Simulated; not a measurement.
# S3Nb, PBE: a self-consistent calculation at fixed positions

Program: an electronic-structure code (development build), plane waves with its own PAW datasets. The system is an isolated atom, molecule or cluster in a periodic box.

## Input

Lengths are in Å, energies in eV and positions fractional. Keys for the starting density, mixing and convergence are left out.

```yaml
crystal:
  lattice:
    - [12.533225, 0.0, 0.0]
    - [0.0, 13.826759, 0.0]
    - [0.0, 0.0, 13.364245]
  atoms:
    - { symbol: S, position: [0.422326195, 0.617183682, 0.58117608] }
    - { symbol: Nb, position: [0.577673805, 0.521412235, 0.566940158] }
    - { symbol: S, position: [0.482762148, 0.382816318, 0.603935057] }
    - { symbol: S, position: [0.565738402, 0.518411399, 0.396064943] }
kpoints:
  mp_grid: { grid: [1, 1, 1], shift: [0.0, 0.0, 0.0] }
magnetization:
  spin_polarized: false
scf:
  occupations: { method: fermi_dirac }
  lower_state_search: "off"
hamiltonian:
  pseudopotentials: { kind: paw }
  xc: pbe
total_charge: -1
basis:
  ecutwfc: 420
```

## Result

- Free energy: -7260.8373 eV per cell, -1815.2093 eV per atom (its zero depends on the PAW datasets)
- Energy extrapolated to zero smearing: -7260.8129 eV per cell
- Valence electrons: 32
- k-points at the start of the run: 1
- Spin: not polarised

Electrons near each atom are the smooth valence density's integral over a sphere (radii in Å: S 1.32, Nb 1.40). The spheres may overlap, only waves up to 11 Å⁻¹ are summed, and the values aren't ionic charges.

| Atom | Electrons |
|---|---|
| S 1 | 5.18 |
| Nb 2 | 11.37 |
| S 3 | 5.22 |
| S 4 | 5.24 |

Long-wave Fourier components of the smooth valence density, as its integral over the cell times exp(-iG·r), in electrons:

| h k l | d, Å | Re | Im |
|---|---|---|---|
| 0 1 0 | 13.827 | -27.3 | 2.32 |
| 0 0 1 | 13.364 | -26.2 | 7.92 |
| 1 0 0 | 12.533 | -27.8 | 4.56 |
| 0 1 1 | 9.609 | 22.7 | -8.18 |
| 0 1 -1 | 9.609 | 22.2 | 3.64 |
| 1 1 0 | 9.286 | 24.1 | -6.77 |
| 1 -1 0 | 9.286 | 23.1 | -3.61 |
| 1 0 1 | 9.142 | 23.7 | -11.0 |
| 1 0 -1 | 9.142 | 21.7 | 3.08 |
| 1 1 1 | 7.626 | -20.8 | 11.9 |
| 1 1 -1 | 7.626 | -18.8 | 0.33 |
| 1 -1 1 | 7.626 | -19.1 | 7.55 |
| 1 -1 -1 | 7.626 | -18.9 | -1.85 |
| 0 2 0 | 6.913 | 16.7 | -4.07 |

This state isn't known to be the ground state.
